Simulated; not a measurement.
# Ru3BLu, r2SCAN: a self-consistent calculation at fixed positions

Program: an electronic-structure code (development build), plane waves with its own PAW datasets. The cell is a known structure type with other elements put in, then strained and with its atoms displaced. It was generated, and needn't be a real material.

## Input

Lengths are in Å, energies in eV and positions fractional. Keys for the starting density, mixing and convergence are left out.

```yaml
crystal:
  lattice:
    - [4.2447, -0.063452, 0.01735]
    - [-0.063452, 4.198186, 0.017103]
    - [0.01735, 0.017103, 4.399384]
  atoms:
    - { symbol: Ru, position: [0.998648, 0.486891, 0.483282] }
    - { symbol: Ru, position: [0.484867, 0.978483, 0.495126] }
    - { symbol: Ru, position: [0.501398, 0.469489, 0.020134] }
    - { symbol: B, position: [0.529517, 0.489526, 0.513116] }
    - { symbol: Lu, position: [0.977854, 0.995573, 0.993997] }
kpoints:
  mp_grid: { grid: [4, 4, 4], shift: [0.0, 0.5, 0.5] }
magnetization:
  spin_polarized: false
scf:
  occupations: { method: fermi_dirac }
  lower_state_search: "off"
hamiltonian:
  pseudopotentials: { kind: paw }
  xc: r2scan
basis:
  ecutwfc: 500
```

## Result

- Free energy: -32573.5709 eV per cell, -6514.7142 eV per atom (its zero depends on the PAW datasets)
- Energy extrapolated to zero smearing: -32573.4699 eV per cell
- Valence electrons: 76
- k-points at the start of the run: 32
- Spin: not polarised

Electrons near each atom are the smooth valence density's integral over a sphere (radii in Å: Ru 1.40, B 1.15, Lu 1.40). The spheres may overlap, only waves up to 11 Å⁻¹ are summed, and the values aren't ionic charges.

| Atom | Electrons |
|---|---|
| Ru 1 | 15.22 |
| Ru 2 | 15.21 |
| Ru 3 | 15.13 |
| B 4 | 3.38 |
| Lu 5 | 22.92 |

Long-wave Fourier components of the smooth valence density, as its integral over the cell times exp(-iG·r), in electrons:

| h k l | d, Å | Re | Im |
|---|---|---|---|
| 0 0 1 | 4.399 | 5.89 | -2.35 |
| 1 0 0 | 4.243 | 5.83 | 2.25 |
| 0 1 0 | 4.197 | 6.10 | -1.26 |
| 1 0 1 | 3.067 | 8.69 | 4.12 |
| 0 1 1 | 3.049 | 8.88 | 0.67 |
| 1 0 -1 | 3.042 | 8.92 | 2.00 |
| 1 -1 0 | 3.030 | 8.60 | 0.73 |
| 0 1 -1 | 3.024 | 9.44 | -4.28 |
| 1 1 0 | 2.940 | 8.69 | 1.32 |
| 1 -1 -1 | 2.495 | 37.7 | -1.25 |
| 1 -1 1 | 2.495 | 37.4 | 0.21 |
| 1 1 1 | 2.457 | 36.6 | 7.22 |
| 1 1 -1 | 2.432 | 36.3 | 5.73 |
| 0 0 2 | 2.200 | 34.0 | 0.99 |

This state isn't known to be the ground state.
